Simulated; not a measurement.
# Sr2O11In2Te2, LDA: a self-consistent calculation at fixed positions

Program: an electronic-structure code (development build), plane waves with its own PAW datasets. The cell is a crystal's, with a point defect. It was generated, and needn't be a real material.

## Input

Lengths are in Å, energies in eV and positions fractional. Keys for the starting density, mixing and convergence are left out.

```yaml
crystal:
  lattice:
    - [2.645349, 4.526332, -5.577043]
    - [-2.634663, 4.560038, 0.032372]
    - [2.625909, 4.59486, 5.623564]
  atoms:
    - { symbol: Sr, position: [0.005037, 0.99062, 0.004599] }
    - { symbol: Sr, position: [0.503562, 0.989657, 0.505503] }
    - { symbol: O, position: [0.038811, 0.621496, 0.345167] }
    - { symbol: O, position: [0.536328, 0.619836, 0.853423] }
    - { symbol: O, position: [0.339773, 0.379563, 0.644918] }
    - { symbol: O, position: [0.845746, 0.372364, 0.151583] }
    - { symbol: O, position: [0.164957, 0.995042, 0.474691] }
    - { symbol: O, position: [0.660158, 0.002956, 0.958577] }
    - { symbol: O, position: [0.652122, 0.624752, 0.335639] }
    - { symbol: O, position: [0.469592, 0.387267, 0.152643] }
    - { symbol: O, position: [0.964497, 0.384927, 0.649425] }
    - { symbol: O, position: [0.344427, 0.002171, 0.033712] }
    - { symbol: O, position: [0.842189, 0.001827, 0.532822] }
    - { symbol: In, position: [0.083493, 0.667843, 0.585968] }
    - { symbol: In, position: [0.588092, 0.65916, 0.082625] }
    - { symbol: Te, position: [0.417772, 0.333404, 0.91018] }
    - { symbol: Te, position: [0.916411, 0.331338, 0.419245] }
kpoints:
  mp_grid: { grid: [3, 4, 3], shift: [0.0, 0.0, 0.5] }
magnetization:
  spin_polarized: false
scf:
  occupations: { method: fermi_dirac }
  lower_state_search: "off"
hamiltonian:
  pseudopotentials: { kind: paw }
  xc: lda
basis:
  ecutwfc: 420
```

## Result

- Free energy: -37560.0651 eV per cell, -2209.4156 eV per atom (its zero depends on the PAW datasets)
- Energy extrapolated to zero smearing: -37559.9844 eV per cell
- Valence electrons: 144
- k-points at the start of the run: 19
- Spin: not polarised

Electrons near each atom are the smooth valence density's integral over a sphere (radii in Å: Sr 1.40, O 0.95, In 1.40, Te 1.40). The spheres may overlap, only waves up to 11 Å⁻¹ are summed, and the values aren't ionic charges.

| Atom | Electrons |
|---|---|
| Sr 1 | 7.94 |
| Sr 2 | 7.95 |
| O 3 | 5.71 |
| O 4 | 5.76 |
| O 5 | 5.67 |
| O 6 | 5.70 |
| O 7 | 5.70 |
| O 8 | 5.70 |
| O 9 | 5.73 |
| O 10 | 5.70 |
| O 11 | 5.77 |
| O 12 | 5.69 |
| O 13 | 5.73 |
| In 14 | 12.63 |
| In 15 | 13.07 |
| Te 16 | 14.79 |
| Te 17 | 14.99 |

Long-wave Fourier components of the smooth valence density, as its integral over the cell times exp(-iG·r), in electrons:

| h k l | d, Å | Re | Im |
|---|---|---|---|
| 0 0 1 | 7.086 | -3.52 | -4.00 |
| 1 0 0 | 7.065 | -3.39 | 5.04 |
| 1 0 -1 | 5.600 | -55.1 | 6.48 |
| 0 1 1 | 4.788 | 5.11 | 1.89 |
| 1 1 0 | 4.743 | -0.06 | -5.49 |
| 1 0 1 | 4.564 | -23.0 | -2.89 |
| 0 1 0 | 4.563 | -14.3 | -6.77 |
| 1 1 1 | 4.560 | -13.6 | -1.37 |
| 0 1 2 | 3.557 | 34.4 | 1.36 |
| 1 -1 -1 | 3.553 | 35.3 | -8.33 |
| 0 0 2 | 3.543 | 35.5 | -2.63 |
| 2 0 0 | 3.532 | 33.1 | 6.52 |
| 1 1 -1 | 3.522 | 29.7 | 1.75 |
| 2 1 0 | 3.515 | 27.6 | -4.02 |

This state isn't known to be the ground state.
